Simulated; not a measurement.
# CrKP2S7, a composed functional: a self-consistent calculation at fixed positions

Program: an electronic-structure code (development build), plane waves with its own PAW datasets. The cell is strained, with displaced atoms. It was generated, and needn't be a real material.

## Input

Lengths are in Å, energies in eV and positions fractional. Keys for the starting density, mixing and convergence are left out.

```yaml
crystal:
  lattice:
    - [3.920565, 4.71647, 0.065359]
    - [4.158704, -4.928019, -0.023436]
    - [0.799936, -0.079597, -6.305185]
  atoms:
    - { symbol: Cr, position: [0.506958, 0.508537, 0.013091] }
    - { symbol: K, position: [0.080356, 0.910233, 0.517521] }
    - { symbol: P, position: [0.059201, 0.370856, 0.923814] }
    - { symbol: P, position: [0.65034, 0.962672, 0.067467] }
    - { symbol: S, position: [0.825993, 0.469455, 0.77681] }
    - { symbol: S, position: [0.507657, 0.178629, 0.243919] }
    - { symbol: S, position: [0.490963, 0.850668, 0.826747] }
    - { symbol: S, position: [0.152836, 0.485457, 0.18465] }
    - { symbol: S, position: [0.290545, 0.363539, 0.701447] }
    - { symbol: S, position: [0.63337, 0.672642, 0.308474] }
    - { symbol: S, position: [0.984936, 0.034615, 0.980257] }
kpoints:
  mp_grid: { grid: [3, 3, 3], shift: [0.0, 0.0, 0.0] }
magnetization:
  spin_polarized: false
scf:
  occupations: { method: fermi_dirac, width: 0.148 }
  lower_state_search: "off"
hamiltonian:
  pseudopotentials: { kind: paw }
  xc: { exchange: slater, correlation: none }
basis:
  ecutwfc: 420
```

## Result

- Free energy: -11964.9793 eV per cell, -1087.7254 eV per atom (its zero depends on the PAW datasets)
- Energy extrapolated to zero smearing: -11964.7099 eV per cell
- Valence electrons: 75
- k-points at the start of the run: 14
- Spin: not polarised

Electrons near each atom are the smooth valence density's integral over a sphere (radii in Å: Cr 1.40, K 1.40, P 1.39, S 1.32). The spheres may overlap, only waves up to 11 Å⁻¹ are summed, and the values aren't ionic charges.

| Atom | Electrons |
|---|---|
| Cr 1 | 13.45 |
| K 2 | 7.80 |
| P 3 | 6.05 |
| P 4 | 5.29 |
| S 5 | 5.53 |
| S 6 | 5.27 |
| S 7 | 5.43 |
| S 8 | 5.50 |
| S 9 | 5.46 |
| S 10 | 5.20 |
| S 11 | 5.53 |

Long-wave Fourier components of the smooth valence density, as its integral over the cell times exp(-iG·r), in electrons:

| h k l | d, Å | Re | Im |
|---|---|---|---|
| 0 1 0 | 6.312 | -10.5 | 0.52 |
| 0 0 1 | 6.308 | 18.8 | 0.48 |
| 1 0 0 | 6.020 | -8.93 | -1.72 |
| 1 -1 0 | 4.817 | 15.0 | 4.18 |
| 0 1 1 | 4.721 | -10.6 | -5.22 |
| 1 0 1 | 4.536 | -9.49 | 10.4 |
| 0 1 -1 | 4.241 | -12.8 | -3.45 |
| 1 0 -1 | 4.194 | -13.5 | -1.29 |
| 1 1 0 | 4.007 | 5.82 | -1.45 |
| 1 -1 -1 | 3.864 | 5.48 | 13.0 |
| 1 -1 1 | 3.794 | 4.68 | 10.3 |
| 1 1 1 | 3.582 | 9.82 | -1.75 |
| 1 1 -1 | 3.212 | -1.79 | -1.41 |
| 0 2 0 | 3.156 | 16.6 | 7.61 |

This state isn't known to be the ground state.
